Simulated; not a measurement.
# F6CoAg, PBE with spin-orbit coupling: a self-consistent calculation at fixed positions

Program: an electronic-structure code (development build), plane waves with its own PAW datasets. The cell is a known structure type with other elements put in, at an estimated volume. It was generated, and needn't be a real material.

## Input

Lengths are in Å, energies in eV and positions fractional. Keys for the starting density, mixing and convergence are left out.

```yaml
crystal:
  lattice:
    - [5.076904, 0.0, 0.0]
    - [-2.420621, 4.463799, 0.0]
    - [-0.123754, -2.948766, 4.739851]
  atoms:
    - { symbol: F, position: [0.5802, 0.4397, 0.7236] }
    - { symbol: F, position: [0.4198, 0.5603, 0.2764] }
    - { symbol: Co, position: [0.5, 0.0, 0.5], spin: 3, spin_axis: [-0.66066, -0.42528, -0.6186] }
    - { symbol: F, position: [0.2685, 0.8775, 0.7277] }
    - { symbol: F, position: [0.7315, 0.1225, 0.2723] }
    - { symbol: F, position: [0.8632, 0.1258, 0.7329] }
    - { symbol: F, position: [0.1368, 0.8742, 0.2671] }
    - { symbol: Ag, position: [0.0, 0.0, 0.0] }
kpoints:
  mp_grid: { grid: [4, 5, 4], shift: [0.5, 0.0, 0.0] }
magnetization:
  noncollinear: true
  spin_orbit: true
scf:
  occupations: { method: fermi_dirac }
hamiltonian:
  pseudopotentials: { kind: paw_fr }
  xc: pbe
basis:
  ecutwfc: 420
```

## Result

- Free energy: -17564.4489 eV per cell, -2195.5561 eV per atom (its zero depends on the PAW datasets)
- Energy extrapolated to zero smearing: -17564.3680 eV per cell
- Valence electrons: 78
- k-points at the start of the run: 40
- Spin: spinor wavefunctions
- Total spin moment of the cell: about (-1.9, 0.3, -0.5) μB

Electrons near each atom are the smooth valence density's integral over a sphere (radii in Å: F 0.96, Co 1.39, Ag 1.40). The spheres may overlap, only waves up to 11 Å⁻¹ are summed, and the values aren't ionic charges. The spin moments are the program's own, under a smooth weight round each atom that overlaps its neighbours', so an atom can show some of a neighbour's spin and they needn't add up to the total.

| Atom | Electrons | Spin moment (x, y, z), μB |
|---|---|---|
| F 1 | 6.65 | -0.16, 0.03, -0.04 |
| F 2 | 6.65 | -0.16, 0.03, -0.04 |
| Co 3 | 17.90 | -0.99, 0.11, -0.23 |
| F 4 | 6.65 | -0.13, 0.03, -0.03 |
| F 5 | 6.65 | -0.13, 0.03, -0.03 |
| F 6 | 6.66 | -0.14, 0.03, -0.04 |
| F 7 | 6.66 | -0.14, 0.03, -0.04 |
| Ag 8 | 17.91 | -0.34, 0.11, -0.10 |

Long-wave Fourier components of the smooth valence density, as its integral over the cell times exp(-iG·r), in electrons:

| h k l | d, Å | Re | Im |
|---|---|---|---|
| 0 0 1 | 4.740 | -4.11 | 0.00 |
| 0 1 -1 | 4.252 | -4.02 | 0.00 |
| 1 0 0 | 4.251 | -3.22 | 0.00 |
| 1 -1 0 | 4.184 | -1.74 | 0.00 |
| 0 1 0 | 3.790 | 33.6 | 0.00 |
| 1 0 -1 | 3.790 | 31.7 | 0.00 |
| 1 -1 1 | 3.700 | 32.3 | 0.00 |
| 0 1 -2 | 2.773 | 19.2 | 0.00 |
| 1 0 1 | 2.773 | 21.9 | 0.00 |
| 1 -1 -1 | 2.771 | 19.5 | 0.00 |
| 1 1 -1 | 2.597 | 10.7 | 0.00 |
| 1 -2 1 | 2.538 | 8.57 | 0.00 |
| 2 -1 0 | 2.537 | 7.28 | 0.00 |
| 0 1 1 | 2.405 | 2.97 | 0.00 |

This state isn't known to be the ground state.
